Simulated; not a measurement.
# Te2Ir4O6, a composed functional: a self-consistent calculation at fixed positions

Program: an electronic-structure code (development build), plane waves with its own PAW datasets. The cell is a known structure type with other elements put in, at an estimated volume. It was generated, and needn't be a real material.

## Input

Lengths are in Å, energies in eV and positions fractional. Keys for the starting density, mixing and convergence are left out.

```yaml
crystal:
  lattice:
    - [0.0, 5.371457, 0.0]
    - [4.658578, -2.685728, 0.0]
    - [0.0, 0.0, -6.208674]
  atoms:
    - { symbol: Te, position: [0.34, 0.68, 0.648] }
    - { symbol: Te, position: [0.66, 0.32, 0.352] }
    - { symbol: Ir, position: [0.666, 0.332, 0.875] }
    - { symbol: Ir, position: [0.334, 0.668, 0.125] }
    - { symbol: O, position: [0.766, 0.532, 0.546] }
    - { symbol: O, position: [0.234, 0.468, 0.454] }
    - { symbol: Ir, position: [0.0, 0.0, 0.5] }
    - { symbol: Ir, position: [0.0, 0.0, 0.0] }
    - { symbol: O, position: [0.19, 0.81, 0.781] }
    - { symbol: O, position: [0.38, 0.19, 0.219] }
    - { symbol: O, position: [0.81, 0.19, 0.219] }
    - { symbol: O, position: [0.62, 0.81, 0.781] }
kpoints:
  mp_grid: { grid: [4, 4, 3], shift: [0.0, 0.5, 0.0] }
magnetization:
  spin_polarized: false
scf:
  occupations: { method: fermi_dirac }
  lower_state_search: "off"
hamiltonian:
  pseudopotentials: { kind: paw }
  xc:
    exchange: { pbe: { weight: 1.0, kappa: 0.524, mu: 0.2472 } }
    correlation: lyp
basis:
  ecutwfc: 420
```

## Result

- Free energy: -65128.5379 eV per cell, -5427.3782 eV per atom (its zero depends on the PAW datasets)
- Energy extrapolated to zero smearing: -65128.3112 eV per cell
- Valence electrons: 136
- k-points at the start of the run: 16
- Spin: not polarised

Electrons near each atom are the smooth valence density's integral over a sphere (radii in Å: Te 1.40, Ir 1.40, O 0.95). The spheres may overlap, only waves up to 11 Å⁻¹ are summed, and the values aren't ionic charges.

| Atom | Electrons |
|---|---|
| Te 1 | 18.20 |
| Te 2 | 18.20 |
| Ir 3 | 15.63 |
| Ir 4 | 15.63 |
| O 5 | 6.15 |
| O 6 | 6.15 |
| Ir 7 | 15.73 |
| Ir 8 | 15.59 |
| O 9 | 6.16 |
| O 10 | 6.16 |
| O 11 | 6.16 |
| O 12 | 6.16 |

Long-wave Fourier components of the smooth valence density, as its integral over the cell times exp(-iG·r), in electrons:

| h k l | d, Å | Re | Im |
|---|---|---|---|
| 0 0 1 | 6.209 | -1.59 | 0.00 |
| 0 1 0 | 4.659 | 0.64 | 0.00 |
| 1 -1 0 | 4.654 | -2.60 | 0.00 |
| 1 0 0 | 4.654 | -2.60 | 0.00 |
| 0 1 1 | 3.726 | -11.9 | 0.00 |
| 0 1 -1 | 3.726 | 27.0 | 0.00 |
| 1 -1 1 | 3.724 | -2.91 | 0.00 |
| 1 -1 -1 | 3.724 | -3.41 | 0.00 |
| 1 0 1 | 3.724 | -3.41 | 0.00 |
| 1 0 -1 | 3.724 | -2.91 | 0.00 |
| 0 0 2 | 3.104 | 5.90 | 0.00 |
| 1 1 0 | 2.689 | 50.4 | 0.00 |
| 1 -2 0 | 2.689 | 50.4 | 0.00 |
| 2 -1 0 | 2.686 | 45.3 | 0.00 |

This state isn't known to be the ground state.
